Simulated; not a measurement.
# Os2Nd, a composed functional: a self-consistent calculation at fixed positions

Program: an electronic-structure code (development build), plane waves with its own PAW datasets. The cell is a known structure type with other elements put in, at an estimated volume. It was generated, and needn't be a real material.

## Input

Lengths are in Å, energies in eV and positions fractional. Keys for the starting density, mixing and convergence are left out.

```yaml
crystal:
  lattice:
    - [4.382125, 0.0, 0.0]
    - [-2.191062, 3.795032, 0.0]
    - [0.0, 0.0, 4.156428]
  atoms:
    - { symbol: Os, position: [0.3333, 0.6667, 0.5] }
    - { symbol: Os, position: [0.6666, 0.3333, 0.5] }
    - { symbol: Nd, position: [0.0, 0.0, 0.0] }
kpoints:
  mp_grid: { grid: [3, 3, 3], shift: [0, 0, 0] }
magnetization:
  spin_polarized: false
scf:
  occupations: { method: fermi_dirac }
hamiltonian:
  pseudopotentials: { kind: paw }
  xc:
    exchange: hjs_pbesol
    correlation: pbesol
    exx: { coeff: 0.206, omega: 0.225 }
basis:
  ecutwfc: 420
```

## Result

The hybrid ran on the mesh above. Its free energy and density were then corrected to a 5×5×4 mesh, by adding the change that a PBEsol run showed between the two meshes.

- Free energy: -29815.0263 eV per cell, -9938.3421 eV per atom (its zero depends on the PAW datasets)
- Valence electrons: 46
- Spin: not polarised

Electrons near each atom are the smooth valence density's integral over a sphere (radii in Å: Os 1.40, Nd 1.40). The spheres may overlap, only waves up to 11 Å⁻¹ are summed, and the values aren't ionic charges.

| Atom | Electrons |
|---|---|
| Os 1 | 14.86 |
| Os 2 | 14.86 |
| Nd 3 | 11.38 |

Long-wave Fourier components of the smooth valence density, as the integral over the cell of the density times exp(-iG·r), in electrons:

| h k l | d, Å | Re | Im |
|---|---|---|---|
| 0 0 1 | 4.156 | -14.5 | 0.00 |
| 0 1 0 | 3.795 | -2.74 | 0.00 |
| 1 0 0 | 3.795 | -2.75 | 0.00 |
| 1 -1 0 | 3.795 | -2.75 | 0.00 |
| 0 1 1 | 2.803 | 14.2 | 0.00 |
| 0 1 -1 | 2.803 | 14.2 | 0.00 |
| 1 0 1 | 2.803 | 14.2 | 0.00 |
| 1 0 -1 | 2.803 | 14.2 | 0.00 |
| 1 -1 1 | 2.803 | 14.2 | 0.00 |
| 1 -1 -1 | 2.803 | 14.2 | 0.00 |
| 1 1 0 | 2.191 | 15.8 | 0.00 |
| 1 -2 0 | 2.191 | 15.8 | 0.00 |
| 2 -1 0 | 2.191 | 15.8 | 0.01 |
| 0 0 2 | 2.078 | 14.2 | 0.00 |

A later search on this cell and these settings reached a state 141 meV per atom lower, so the state above isn't the ground state. Spin polarisation was switched off, and a magnetic state may lie much lower.
